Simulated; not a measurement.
# Rh3La, PBE with spin-orbit coupling: a self-consistent calculation at fixed positions

Program: an electronic-structure code (development build), plane waves with its own PAW datasets. The cell is a crystal's, with a point defect. It was generated, and needn't be a real material.

## Input

Lengths are in Å, energies in eV and positions fractional. Keys for the starting density, mixing and convergence are left out.

```yaml
crystal:
  lattice:
    - [4.498698, 0.051031, 0.134477]
    - [0.051031, 4.544541, -0.003584]
    - [0.134477, -0.003584, 4.51666]
  atoms:
    - { symbol: Rh, position: [0.974308, 0.487122, 0.521809], spin: 1, spin_axis: [0.31341, 0.67637, 0.66656] }
    - { symbol: Rh, position: [0.461867, 0.008269, 0.508902], spin: 1, spin_axis: [0.31341, 0.67637, 0.66656] }
    - { symbol: Rh, position: [0.525836, 0.48874, 0.984629], spin: 1, spin_axis: [0.31341, 0.67637, 0.66656] }
    - { symbol: La, position: [0.976679, 0.02173, 0.018252] }
kpoints:
  mp_grid: { grid: [4, 4, 4], shift: [0.0, 0.0, 0.5] }
magnetization:
  noncollinear: true
  spin_orbit: true
scf:
  occupations: { method: methfessel_paxton, width: 0.1032 }
hamiltonian:
  pseudopotentials: { kind: paw_fr }
  xc: pbe
basis:
  ecutwfc: 420
```

## Result

- Free energy: -25469.0366 eV per cell, -6367.2592 eV per atom (its zero depends on the PAW datasets)
- Energy extrapolated to zero smearing: -25469.0365 eV per cell
- Valence electrons: 62
- k-points at the start of the run: 64
- Spin: spinor wavefunctions, with every site's spin moment under 0.01 μB

Electrons near each atom are the smooth valence density's integral over a sphere (radii in Å: Rh 1.40, La 1.40). The spheres may overlap, only waves up to 11 Å⁻¹ are summed, and the values aren't ionic charges.

| Atom | Electrons |
|---|---|
| Rh 1 | 15.89 |
| Rh 2 | 15.88 |
| Rh 3 | 15.90 |
| La 4 | 8.22 |

Long-wave Fourier components of the smooth valence density, as its integral over the cell times exp(-iG·r), in electrons:

| h k l | d, Å | Re | Im |
|---|---|---|---|
| 0 1 0 | 4.544 | -7.00 | -3.75 |
| 0 0 1 | 4.511 | -6.98 | 3.20 |
| 1 0 0 | 4.492 | -6.69 | 2.16 |
| 1 0 1 | 3.282 | -7.01 | 2.75 |
| 1 1 0 | 3.231 | -6.33 | -5.86 |
| 0 1 -1 | 3.205 | -7.10 | 2.58 |
| 0 1 1 | 3.197 | -6.76 | -2.41 |
| 1 -1 0 | 3.159 | -6.77 | -5.48 |
| 1 0 -1 | 3.092 | -6.53 | 3.89 |
| 1 1 1 | 2.679 | 31.9 | 1.99 |
| 1 -1 1 | 2.642 | 31.2 | 0.89 |
| 1 1 -1 | 2.577 | 29.6 | 4.30 |
| 1 -1 -1 | 2.536 | 28.6 | 3.19 |
| 0 2 0 | 2.272 | 25.8 | 0.99 |

This state isn't known to be the ground state.
